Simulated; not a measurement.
# C6Sc2Al6, r2SCAN: a self-consistent calculation at fixed positions

Program: an electronic-structure code (development build), plane waves with its own PAW datasets. The cell is strained, with displaced atoms. It was generated, and needn't be a real material.

## Input

Lengths are in Å, energies in eV and positions fractional. Keys for the starting density, mixing and convergence are left out.

```yaml
crystal:
  lattice:
    - [3.339099, -0.001938, -0.002892]
    - [-1.671228, 2.889149, 0.0024]
    - [-0.014462, 0.005508, 16.687798]
  atoms:
    - { symbol: C, position: [0.320534, 0.655039, 0.24974] }
    - { symbol: C, position: [0.646494, 0.342739, 0.74816] }
    - { symbol: C, position: [0.311782, 0.652089, 0.58881] }
    - { symbol: C, position: [0.653689, 0.331594, 0.08856] }
    - { symbol: C, position: [0.358926, 0.68733, 0.915152] }
    - { symbol: C, position: [0.661173, 0.365667, 0.415493] }
    - { symbol: Sc, position: [0.041959, 0.021655, 0.99665] }
    - { symbol: Sc, position: [0.989429, 0.963298, 0.495998] }
    - { symbol: Al, position: [0.372237, 0.696685, 0.130641] }
    - { symbol: Al, position: [0.65268, 0.34989, 0.632528] }
    - { symbol: Al, position: [0.297259, 0.638339, 0.375888] }
    - { symbol: Al, position: [0.654467, 0.354555, 0.876486] }
    - { symbol: Al, position: [0.329926, 0.651065, 0.753544] }
    - { symbol: Al, position: [0.667816, 0.336683, 0.247348] }
kpoints:
  mp_grid: { grid: [6, 6, 1], shift: [0.0, 0.0, 0.5] }
magnetization:
  spin_polarized: false
scf:
  occupations: { method: fermi_dirac, width: 0.0565 }
  lower_state_search: "off"
hamiltonian:
  pseudopotentials: { kind: paw }
  xc: r2scan
basis:
  ecutwfc: 500
```

## Result

- Free energy: -9039.3819 eV per cell, -645.6701 eV per atom (its zero depends on the PAW datasets)
- Energy extrapolated to zero smearing: -9039.3793 eV per cell
- Valence electrons: 64
- k-points at the start of the run: 20
- Spin: not polarised

Electrons near each atom are the smooth valence density's integral over a sphere (radii in Å: C 1.06, Sc 1.40, Al 1.40). The spheres may overlap, only waves up to 11 Å⁻¹ are summed, and the values aren't ionic charges.

| Atom | Electrons |
|---|---|
| C 1 | 4.21 |
| C 2 | 4.23 |
| C 3 | 3.89 |
| C 4 | 3.92 |
| C 5 | 3.99 |
| C 6 | 4.00 |
| Sc 7 | 9.82 |
| Sc 8 | 9.83 |
| Al 9 | 2.97 |
| Al 10 | 2.97 |
| Al 11 | 2.91 |
| Al 12 | 2.92 |
| Al 13 | 3.06 |
| Al 14 | 3.04 |

Long-wave Fourier components of the smooth valence density, as its integral over the cell times exp(-iG·r), in electrons:

| h k l | d, Å | Re | Im |
|---|---|---|---|
| 0 0 1 | 16.688 | 0.09 | -0.02 |
| 0 0 2 | 8.344 | 14.3 | 0.62 |
| 0 0 3 | 5.563 | -0.05 | -0.14 |
| 0 0 4 | 4.172 | 12.6 | 2.43 |
| 0 0 5 | 3.338 | -0.02 | -0.21 |
| 1 -1 0 | 2.892 | 4.77 | -2.43 |
| 1 0 0 | 2.889 | 2.92 | -1.55 |
| 0 1 0 | 2.888 | 2.64 | 0.88 |
| 1 -1 -1 | 2.851 | -0.47 | 0.33 |
| 1 -1 1 | 2.849 | 0.20 | 0.72 |
| 1 0 -1 | 2.848 | -0.71 | -1.35 |
| 1 0 1 | 2.846 | -1.16 | -2.16 |
| 0 1 1 | 2.846 | 1.24 | -2.00 |
| 0 1 -1 | 2.846 | 0.71 | -2.27 |

This state isn't known to be the ground state.
